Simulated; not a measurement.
# Tl2Hg2, a composed functional: a self-consistent calculation at fixed positions

Program: an electronic-structure code (development build), plane waves with its own PAW datasets. The cell is a known structure type with other elements put in, at an estimated volume, with no exact symmetry. It was generated, and needn't be a real material.

## Input

Lengths are in Å, energies in eV and positions fractional. Keys for the starting density, mixing and convergence are left out.

```yaml
crystal:
  lattice:
    - [7.42064461, -0.08586616, -0.10434819]
    - [-0.04293258, 3.75095264, -0.00401505]
    - [-0.0521746, -0.00401505, 3.75659692]
  atoms:
    - { symbol: Tl, position: [0.258817, 0.454802, 0.438377] }
    - { symbol: Tl, position: [0.758178, 0.515537, 0.431488] }
    - { symbol: Hg, position: [0.004957, 0.978498, 0.023399] }
    - { symbol: Hg, position: [0.495648, 0.992681, 0.942432] }
kpoints:
  mp_grid: { grid: [3, 5, 5], shift: [0.5, 0.0, 0.0] }
magnetization:
  spin_polarized: false
scf:
  occupations: { method: fermi_dirac }
  lower_state_search: "off"
hamiltonian:
  pseudopotentials: { kind: paw }
  xc: { exchange: r2scan, correlation: pbesol }
basis:
  ecutwfc: 500
```

## Result

- Free energy: -50629.7697 eV per cell, -12657.4424 eV per atom (its zero depends on the PAW datasets)
- Energy extrapolated to zero smearing: -50629.7212 eV per cell
- Valence electrons: 66
- k-points at the start of the run: 38
- Spin: not polarised

Electrons near each atom are the smooth valence density's integral over a sphere (radii in Å: Tl 1.40, Hg 1.40). The spheres may overlap, only waves up to 11 Å⁻¹ are summed, and the values aren't ionic charges.

| Atom | Electrons |
|---|---|
| Tl 1 | 11.27 |
| Tl 2 | 11.26 |
| Hg 3 | 18.60 |
| Hg 4 | 18.59 |

Long-wave Fourier components of the smooth valence density, as its integral over the cell times exp(-iG·r), in electrons:

| h k l | d, Å | Re | Im |
|---|---|---|---|
| 1 0 0 | 7.417 | -0.05 | -1.07 |
| 0 0 1 | 3.756 | 12.6 | -3.68 |
| 0 1 0 | 3.750 | 12.6 | 1.10 |
| 2 0 0 | 3.708 | 12.4 | 1.67 |
| 1 0 -1 | 3.389 | 0.40 | 6.25 |
| 1 -1 0 | 3.378 | 2.76 | -2.45 |
| 1 1 0 | 3.316 | -2.91 | 0.30 |
| 1 0 1 | 3.313 | 1.14 | -7.42 |
| 2 0 -1 | 2.676 | 32.6 | -8.41 |
| 2 -1 0 | 2.668 | 33.9 | -4.46 |
| 0 1 -1 | 2.657 | 32.6 | -3.99 |
| 0 1 1 | 2.650 | 31.8 | 9.96 |
| 2 1 0 | 2.607 | 33.4 | 1.75 |
| 2 0 1 | 2.603 | 31.9 | 5.62 |

This state isn't known to be the ground state.
